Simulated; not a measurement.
# Pr2Sn2Ca2, PBE: a self-consistent calculation at fixed positions

Program: an electronic-structure code (development build), plane waves with its own PAW datasets. The cell is a known structure type with other elements put in, at an estimated volume. It was generated, and needn't be a real material.

## Input

Lengths are in Å, energies in eV and positions fractional. Keys for the starting density, mixing and convergence are left out.

```yaml
crystal:
  lattice:
    - [-2.385924, 3.761516, 4.119502]
    - [4.771847, 0.0, 0.0]
    - [2.385924, 3.761516, -4.119502]
  atoms:
    - { symbol: Pr, position: [0.89909, 0.68259, 0.53391] }
    - { symbol: Pr, position: [0.46609, 0.68259, 0.10091] }
    - { symbol: Sn, position: [0.3206, 0.013, 0.2946] }
    - { symbol: Sn, position: [0.7054, 0.013, 0.6794] }
    - { symbol: Ca, position: [0.3058, 0.3058, 0.6942] }
    - { symbol: Ca, position: [0.8876, 0.3876, 0.1124] }
kpoints:
  mp_grid: { grid: [3, 4, 3], shift: [0.0, 0.5, 0.0] }
magnetization:
  spin_polarized: false
scf:
  occupations: { method: gaussian, width: 0.0205 }
  lower_state_search: "off"
hamiltonian:
  pseudopotentials: { kind: paw }
  xc: pbe
basis:
  ecutwfc: 420
```

## Result

- Free energy: -29548.6084 eV per cell, -4924.7681 eV per atom (its zero depends on the PAW datasets)
- Energy extrapolated to zero smearing: -29548.6050 eV per cell
- Valence electrons: 74
- k-points at the start of the run: 12
- Spin: not polarised

Electrons near each atom are the smooth valence density's integral over a sphere (radii in Å: Pr 1.40, Sn 1.40, Ca 1.40). The spheres may overlap, only waves up to 11 Å⁻¹ are summed, and the values aren't ionic charges.

| Atom | Electrons |
|---|---|
| Pr 1 | 10.77 |
| Pr 2 | 10.77 |
| Sn 3 | 12.62 |
| Sn 4 | 12.62 |
| Ca 5 | 8.58 |
| Ca 6 | 8.58 |

Long-wave Fourier components of the smooth valence density, as its integral over the cell times exp(-iG·r), in electrons:

| h k l | d, Å | Re | Im |
|---|---|---|---|
| 0 0 1 | 5.556 | -6.59 | -2.11 |
| 1 0 0 | 5.556 | -6.59 | 2.11 |
| 1 -1 -1 | 4.129 | 6.05 | 1.86 |
| 0 1 0 | 4.129 | 6.06 | 1.87 |
| 1 0 -1 | 4.120 | 5.33 | -3.93 |
| 0 1 1 | 4.030 | -3.83 | 0.00 |
| 1 -1 0 | 4.030 | -3.83 | 0.00 |
| 1 0 1 | 3.761 | -14.8 | 0.00 |
| 0 1 -1 | 2.881 | -11.9 | -2.59 |
| 1 1 0 | 2.881 | -11.9 | -2.59 |
| 1 -1 -2 | 2.881 | -11.9 | -2.59 |
| 2 -1 -1 | 2.881 | -11.9 | -2.59 |
| 0 1 2 | 2.781 | -13.5 | 15.5 |
| 1 1 1 | 2.781 | -13.5 | -15.5 |

This state isn't known to be the ground state.
